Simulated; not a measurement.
# Ca2Ti2O5, PBE: a self-consistent calculation at fixed positions

Program: an electronic-structure code (development build), plane waves with its own PAW datasets. The cell is a crystal's, with a point defect. It was generated, and needn't be a real material.

## Input

Lengths are in Å, energies in eV and positions fractional. Keys for the starting density, mixing and convergence are left out.

```yaml
crystal:
  lattice:
    - [-0.239334, 5.664326, -0.010871]
    - [5.457369, -0.239334, 0.073077]
    - [2.557299, 2.72019, -3.999971]
  atoms:
    - { symbol: Ca, position: [0.782336, 0.272874, 0.465386], spin: 0.0 }
    - { symbol: Ca, position: [0.246396, 0.751506, 0.490817], spin: 0.0 }
    - { symbol: Ti, position: [0.030342, 0.01145, 0.978357], spin: 1.0 }
    - { symbol: Ti, position: [0.485886, 0.519168, 0.001323], spin: -1.0 }
    - { symbol: O, position: [0.241682, 0.233897, 0.504223], spin: 0.0 }
    - { symbol: O, position: [0.737654, 0.737722, 0.49927], spin: 0.0 }
    - { symbol: O, position: [0.773859, 0.273925, 0.952942], spin: 0.0 }
    - { symbol: O, position: [0.242496, 0.263196, 0.002419], spin: 0.0 }
    - { symbol: O, position: [0.286738, 0.790102, 0.992334], spin: 0.0 }
kpoints:
  mp_grid: { grid: [4, 4, 5], shift: [0.0, 0.0, 0.0] }
magnetization:
  spin_polarized: true
scf:
  occupations: { method: fermi_dirac }
hamiltonian:
  pseudopotentials: { kind: paw }
  xc: pbe
total_charge: -1
basis:
  ecutwfc: 420
```

## Result

- Free energy: -11471.9641 eV per cell, -1274.6627 eV per atom (its zero depends on the PAW datasets)
- Energy extrapolated to zero smearing: -11471.8856 eV per cell
- Valence electrons: 75
- k-points at the start of the run: 42
- Spin: collinear
- Total spin moment of the cell: about -1.1 μB

Electrons near each atom are the smooth valence density's integral over a sphere (radii in Å: Ca 1.40, Ti 1.40, O 0.95). The spheres may overlap, only waves up to 11 Å⁻¹ are summed, and the values aren't ionic charges. The spin moments are the program's own, from other spheres that don't overlap.

| Atom | Electrons | Spin moment, μB |
|---|---|---|
| Ca 1 | 8.42 | -0.01 |
| Ca 2 | 8.43 | -0.01 |
| Ti 3 | 11.83 | -0.28 |
| Ti 4 | 11.70 | -0.32 |
| O 5 | 5.72 | 0.01 |
| O 6 | 5.67 | 0.00 |
| O 7 | 5.63 | 0.00 |
| O 8 | 5.80 | 0.01 |
| O 9 | 5.74 | 0.01 |

Long-wave Fourier components of the smooth valence density, as its integral over the cell times exp(-iG·r), in electrons:

| h k l | d, Å | Re | Im |
|---|---|---|---|
| 1 0 1 | 4.630 | -1.76 | -6.45 |
| 1 0 0 | 4.621 | 1.26 | -7.84 |
| 0 1 0 | 4.565 | -0.77 | -4.82 |
| 0 1 1 | 4.456 | 1.25 | -3.57 |
| 1 -1 0 | 4.098 | 8.85 | 1.26 |
| 0 0 1 | 4.030 | 8.98 | 1.03 |
| 1 1 1 | 3.761 | 18.1 | -1.46 |
| 1 -1 1 | 2.904 | 11.8 | 2.07 |
| 1 -1 -1 | 2.844 | 11.1 | 0.28 |
| 2 0 1 | 2.824 | 19.9 | 1.52 |
| 1 1 0 | 2.772 | 18.6 | -8.15 |
| 1 1 2 | 2.727 | 18.9 | -0.33 |
| 0 2 1 | 2.720 | 19.5 | 2.16 |
| 2 -1 1 | 2.485 | 3.22 | -6.68 |

This state isn't known to be the ground state.
